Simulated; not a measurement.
# As2S4Li2, PBE: a self-consistent calculation at fixed positions

Program: an electronic-structure code (development build), plane waves with its own PAW datasets. The cell is a known structure type with other elements put in, then strained and with its atoms displaced. It was generated, and needn't be a real material.

## Input

Lengths are in Å, energies in eV and positions fractional. Keys for the starting density, mixing and convergence are left out.

```yaml
crystal:
  lattice:
    - [-0.051881, 5.491672, 0.015713]
    - [5.981049, -2.803349, 0.024426]
    - [2.086549, -0.034892, -5.004463]
  atoms:
    - { symbol: As, position: [0.563689, 0.578584, 0.650047] }
    - { symbol: As, position: [0.997315, 0.574811, 0.14938] }
    - { symbol: S, position: [0.531577, 0.48655, 0.285862] }
    - { symbol: S, position: [0.957249, 0.497527, 0.755033] }
    - { symbol: S, position: [0.761623, 0.986725, 0.487936] }
    - { symbol: S, position: [0.235016, 0.984372, 0.995602] }
    - { symbol: Li, position: [0.725701, 0.989632, 0.019868] }
    - { symbol: Li, position: [0.281983, 0.989684, 0.505895] }
kpoints:
  mp_grid: { grid: [4, 3, 4], shift: [0.5, 0.5, 0.5] }
magnetization:
  spin_polarized: false
scf:
  occupations: { method: fermi_dirac }
  lower_state_search: "off"
hamiltonian:
  pseudopotentials: { kind: paw }
  xc: pbe
basis:
  ecutwfc: 420
```

## Result

- Free energy: -13734.6825 eV per cell, -1716.8353 eV per atom (its zero depends on the PAW datasets)
- Energy extrapolated to zero smearing: -13734.6822 eV per cell
- Valence electrons: 60
- k-points at the start of the run: 24
- Spin: not polarised

Electrons near each atom are the smooth valence density's integral over a sphere (radii in Å: As 1.40, S 1.32, Li 1.40). The spheres may overlap, only waves up to 11 Å⁻¹ are summed, and the values aren't ionic charges.

| Atom | Electrons |
|---|---|
| As 1 | 14.05 |
| As 2 | 13.96 |
| S 3 | 5.35 |
| S 4 | 5.28 |
| S 5 | 5.33 |
| S 6 | 5.31 |
| Li 7 | 2.53 |
| Li 8 | 2.53 |

Long-wave Fourier components of the smooth valence density, as the integral over the cell of the density times exp(-iG·r), in electrons:

| h k l | d, Å | Re | Im |
|---|---|---|---|
| 0 1 0 | 5.508 | -17.9 | 12.7 |
| 0 0 1 | 5.016 | -0.83 | -0.28 |
| 1 -1 0 | 4.945 | 1.22 | -6.98 |
| 1 0 0 | 4.884 | 0.85 | 7.09 |
| 0 1 1 | 4.702 | 0.21 | -0.45 |
| 1 -1 -1 | 3.878 | -9.24 | -17.2 |
| 1 0 1 | 3.825 | 10.9 | -16.5 |
| 1 -1 1 | 3.248 | -16.6 | 4.72 |
| 1 0 -1 | 3.245 | 15.5 | 5.90 |
| 0 1 -1 | 3.159 | 0.75 | 0.30 |
| 1 -2 -1 | 3.103 | -3.49 | 12.6 |
| 1 -2 0 | 3.075 | -2.76 | 4.30 |
| 1 1 1 | 3.046 | 1.65 | 12.8 |
| 1 1 0 | 3.031 | -2.77 | -4.44 |

This state isn't known to be the ground state.
